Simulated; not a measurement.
# SeNd, PBE: a self-consistent calculation at fixed positions

Program: an electronic-structure code (development build), plane waves with its own PAW datasets. The cell is a known structure type with other elements put in, at an estimated volume. It was generated, and needn't be a real material.

## Input

Lengths are in Å, energies in eV and positions fractional. Keys for the starting density, mixing and convergence are left out.

```yaml
crystal:
  lattice:
    - [3.94853, 0.0, 0.0]
    - [0.0, 3.94853, 0.0]
    - [0.0, 0.0, 3.94853]
  atoms:
    - { symbol: Se, position: [0.5, 0.5, 0.5] }
    - { symbol: Nd, position: [0.0, 0.0, 0.0] }
kpoints:
  mp_grid: { grid: [5, 5, 5], shift: [0.0, 0.0, 0.0] }
magnetization:
  spin_polarized: false
scf:
  occupations: { method: gaussian, width: 0.227 }
  lower_state_search: "off"
hamiltonian:
  pseudopotentials: { kind: paw }
  xc: pbe
basis:
  ecutwfc: 420
```

## Result

- Free energy: -12801.1369 eV per cell, -6400.5684 eV per atom (its zero depends on the PAW datasets)
- Energy extrapolated to zero smearing: -12800.8048 eV per cell
- Valence electrons: 30
- k-points at the start of the run: 10
- Spin: not polarised

Electrons near each atom are the smooth valence density's integral over a sphere (radii in Å: Se 1.40, Nd 1.40). The spheres may overlap, only waves up to 11 Å⁻¹ are summed, and the values aren't ionic charges.

| Atom | Electrons |
|---|---|
| Se 1 | 14.91 |
| Nd 2 | 11.44 |

Long-wave Fourier components of the smooth valence density, as the integral over the cell of the density times exp(-iG·r), in electrons:

| h k l | d, Å | Re | Im |
|---|---|---|---|
| 0 0 1 | 3.949 | -4.05 | 0.00 |
| 0 1 0 | 3.949 | -4.05 | 0.00 |
| 1 0 0 | 3.949 | -4.05 | 0.00 |
| 0 1 1 | 2.792 | 16.4 | 0.00 |
| 0 1 -1 | 2.792 | 16.4 | 0.00 |
| 1 0 1 | 2.792 | 16.4 | 0.00 |
| 1 0 -1 | 2.792 | 16.4 | 0.00 |
| 1 1 0 | 2.792 | 16.4 | 0.00 |
| 1 -1 0 | 2.792 | 16.4 | 0.00 |
| 1 1 1 | 2.280 | -4.35 | 0.00 |
| 1 1 -1 | 2.280 | -4.35 | 0.00 |
| 1 -1 1 | 2.280 | -4.35 | 0.00 |
| 1 -1 -1 | 2.280 | -4.35 | 0.00 |
| 0 0 2 | 1.974 | 10.8 | 0.00 |

This state isn't known to be the ground state. Spin polarisation was switched off, and a magnetic state may lie much lower.
